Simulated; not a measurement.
# Zr4Si8, PBE: a self-consistent calculation at fixed positions

Program: an electronic-structure code (development build), plane waves with its own PAW datasets. The cell is a known structure type with other elements put in, at an estimated volume. It was generated, and needn't be a real material.

## Input

Lengths are in Å, energies in eV and positions fractional. Keys for the starting density, mixing and convergence are left out.

```yaml
crystal:
  lattice:
    - [5.326651, 0.0, 0.0]
    - [-2.663326, 4.613016, 0.0]
    - [0.0, 0.0, 8.700231]
  atoms:
    - { symbol: Zr, position: [0.3333, 0.6667, 0.058] }
    - { symbol: Zr, position: [0.6666, 0.3333, 0.558] }
    - { symbol: Zr, position: [0.3333, 0.6667, 0.442] }
    - { symbol: Zr, position: [0.6667, 0.3334, 0.942] }
    - { symbol: Si, position: [0.833, 0.666, 0.25] }
    - { symbol: Si, position: [0.167, 0.833, 0.75] }
    - { symbol: Si, position: [0.334, 0.167, 0.25] }
    - { symbol: Si, position: [0.167, 0.334, 0.75] }
    - { symbol: Si, position: [0.833, 0.167, 0.25] }
    - { symbol: Si, position: [0.666, 0.833, 0.75] }
    - { symbol: Si, position: [0.0, 0.0, 0.0] }
    - { symbol: Si, position: [0.0, 0.0, 0.5] }
kpoints:
  mp_grid: { grid: [4, 4, 2], shift: [0.0, 0.0, 0.0] }
magnetization:
  spin_polarized: false
scf:
  occupations: { method: fermi_dirac }
  lower_state_search: "off"
hamiltonian:
  pseudopotentials: { kind: paw }
  xc: pbe
basis:
  ecutwfc: 420
```

## Result

- Free energy: -21823.6606 eV per cell, -1818.6384 eV per atom (its zero depends on the PAW datasets)
- Energy extrapolated to zero smearing: -21823.5174 eV per cell
- Valence electrons: 80
- k-points at the start of the run: 14
- Spin: not polarised

Electrons near each atom are the smooth valence density's integral over a sphere (radii in Å: Zr 1.40, Si 1.40). The spheres may overlap, only waves up to 11 Å⁻¹ are summed, and the values aren't ionic charges.

| Atom | Electrons |
|---|---|
| Zr 1 | 9.97 |
| Zr 2 | 9.97 |
| Zr 3 | 9.97 |
| Zr 4 | 9.97 |
| Si 5 | 3.35 |
| Si 6 | 3.35 |
| Si 7 | 3.35 |
| Si 8 | 3.35 |
| Si 9 | 3.35 |
| Si 10 | 3.35 |
| Si 11 | 3.32 |
| Si 12 | 3.32 |

Long-wave Fourier components of the smooth valence density, as its integral over the cell times exp(-iG·r), in electrons:

| h k l | d, Å | Re | Im |
|---|---|---|---|
| 1 0 0 | 4.613 | -10.3 | 0.00 |
| 0 1 0 | 4.613 | -10.3 | 0.00 |
| 1 -1 0 | 4.613 | -10.3 | -0.01 |
| 0 0 2 | 4.350 | 16.1 | 0.00 |
| 1 0 1 | 4.076 | -6.24 | 0.00 |
| 1 0 -1 | 4.076 | 6.25 | 0.00 |
| 0 1 1 | 4.076 | 6.24 | 0.00 |
| 0 1 -1 | 4.076 | -6.25 | 0.00 |
| 1 -1 1 | 4.076 | 6.24 | 0.00 |
| 1 -1 -1 | 4.076 | -6.24 | 0.00 |
| 0 1 2 | 3.165 | -8.14 | 0.00 |
| 0 1 -2 | 3.165 | -8.13 | 0.00 |
| 1 0 2 | 3.165 | -8.14 | 0.00 |
| 1 0 -2 | 3.165 | -8.13 | 0.00 |

This state isn't known to be the ground state.
